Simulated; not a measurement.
# Sr8O8, r2SCAN +U: a self-consistent calculation at fixed positions

Program: an electronic-structure code (development build), plane waves with its own PAW datasets. The cell is a crystal's, with a point defect. It was generated, and needn't be a real material.

## Input

Lengths are in Å, energies in eV and positions fractional. Keys for the starting density, mixing and convergence are left out.

```yaml
crystal:
  lattice:
    - [0.0, 5.16629242, 5.16629242]
    - [5.16629242, 0.0, 5.16629242]
    - [5.16629242, 5.16629242, 0.0]
  atoms:
    - { symbol: Sr, position: [0.0, 0.0, 0.0] }
    - { symbol: Sr, position: [0.01173003, 0.01173003, 0.48826997] }
    - { symbol: Sr, position: [0.01173003, 0.48826997, 0.01173003] }
    - { symbol: Sr, position: [0.01173003, 0.48826997, 0.48826997] }
    - { symbol: Sr, position: [0.48826997, 0.01173003, 0.01173003] }
    - { symbol: Sr, position: [0.48826997, 0.01173003, 0.48826997] }
    - { symbol: Sr, position: [0.48826997, 0.48826997, 0.01173003] }
    - { symbol: Sr, position: [0.5, 0.5, 0.5] }
    - { symbol: O, position: [0.25, 0.25, 0.25] }
    - { symbol: O, position: [0.25, 0.25, 0.75] }
    - { symbol: O, position: [0.25, 0.75, 0.25] }
    - { symbol: O, position: [0.25, 0.75, 0.75] }
    - { symbol: O, position: [0.75, 0.25, 0.25] }
    - { symbol: O, position: [0.75, 0.25, 0.75] }
    - { symbol: O, position: [0.75, 0.75, 0.25] }
    - { symbol: O, position: [0.75, 0.75, 0.75], spin: 1.0 }
kpoints:
  mp_grid: { grid: [3, 3, 3], shift: [0.0, 0.0, 0.0] }
magnetization:
  spin_polarized: true
scf:
  occupations: { method: fermi_dirac }
hamiltonian:
  pseudopotentials: { kind: paw }
  xc: r2scan
  hubbard:
    projectors: all-electron-ortho-atomic
    sites: [{ species: O, l: p, u_eff: 8.9 }]
basis:
  ecutwfc: 500
total_charge: 1
```

## Result

- Free energy: -33009.2267 eV per cell, -2063.0767 eV per atom (its zero depends on the PAW datasets)
- Energy extrapolated to zero smearing: -33009.2267 eV per cell
- Valence electrons: 127
- k-points at the start of the run: 14 (the crystal's symmetry wasn't imposed)
- Spin: collinear
- Total spin moment of the cell: about 1.0 μB

Electrons near each atom are the smooth valence density's integral over a sphere (radii in Å: Sr 1.40, O 0.95). The spheres may overlap, only waves up to 11 Å⁻¹ are summed, and the values aren't ionic charges. The spin moments are the program's own, from other spheres that don't overlap.

| Atom | Electrons | Spin moment, μB |
|---|---|---|
| Sr 1 | 8.06 | 0.00 |
| Sr 2 | 8.06 | 0.00 |
| Sr 3 | 8.06 | 0.00 |
| Sr 4 | 8.06 | 0.01 |
| Sr 5 | 8.06 | 0.01 |
| Sr 6 | 8.06 | 0.00 |
| Sr 7 | 8.06 | 0.00 |
| Sr 8 | 8.06 | 0.00 |
| O 9 | 5.84 | 0.00 |
| O 10 | 5.76 | 0.00 |
| O 11 | 5.76 | 0.00 |
| O 12 | 5.76 | 0.00 |
| O 13 | 5.76 | 0.00 |
| O 14 | 5.76 | 0.00 |
| O 15 | 5.76 | 0.00 |
| O 16 | 5.48 | 0.92 |

Long-wave Fourier components of the smooth valence density, as its integral over the cell times exp(-iG·r), in electrons:

| h k l | d, Å | Re | Im |
|---|---|---|---|
| 0 0 1 | 5.965 | 0.00 | -3.71 |
| 0 1 0 | 5.965 | 0.00 | -3.71 |
| 1 0 0 | 5.965 | 0.00 | -3.71 |
| 1 1 1 | 5.965 | 0.00 | 3.71 |
| 0 1 1 | 5.166 | 0.25 | 0.00 |
| 1 0 1 | 5.166 | 0.40 | 0.00 |
| 1 1 0 | 5.166 | 0.40 | 0.00 |
| 1 2 1 | 3.653 | -0.05 | 0.00 |
| 2 1 1 | 3.653 | -0.18 | 0.00 |
| 0 1 -1 | 3.653 | -0.18 | 0.00 |
| 1 0 -1 | 3.653 | -0.05 | 0.00 |
| 1 1 2 | 3.653 | -0.05 | 0.00 |
| 1 -1 0 | 3.653 | -0.05 | 0.00 |
| 0 1 2 | 3.115 | 0.00 | -0.53 |

This state isn't known to be the ground state.
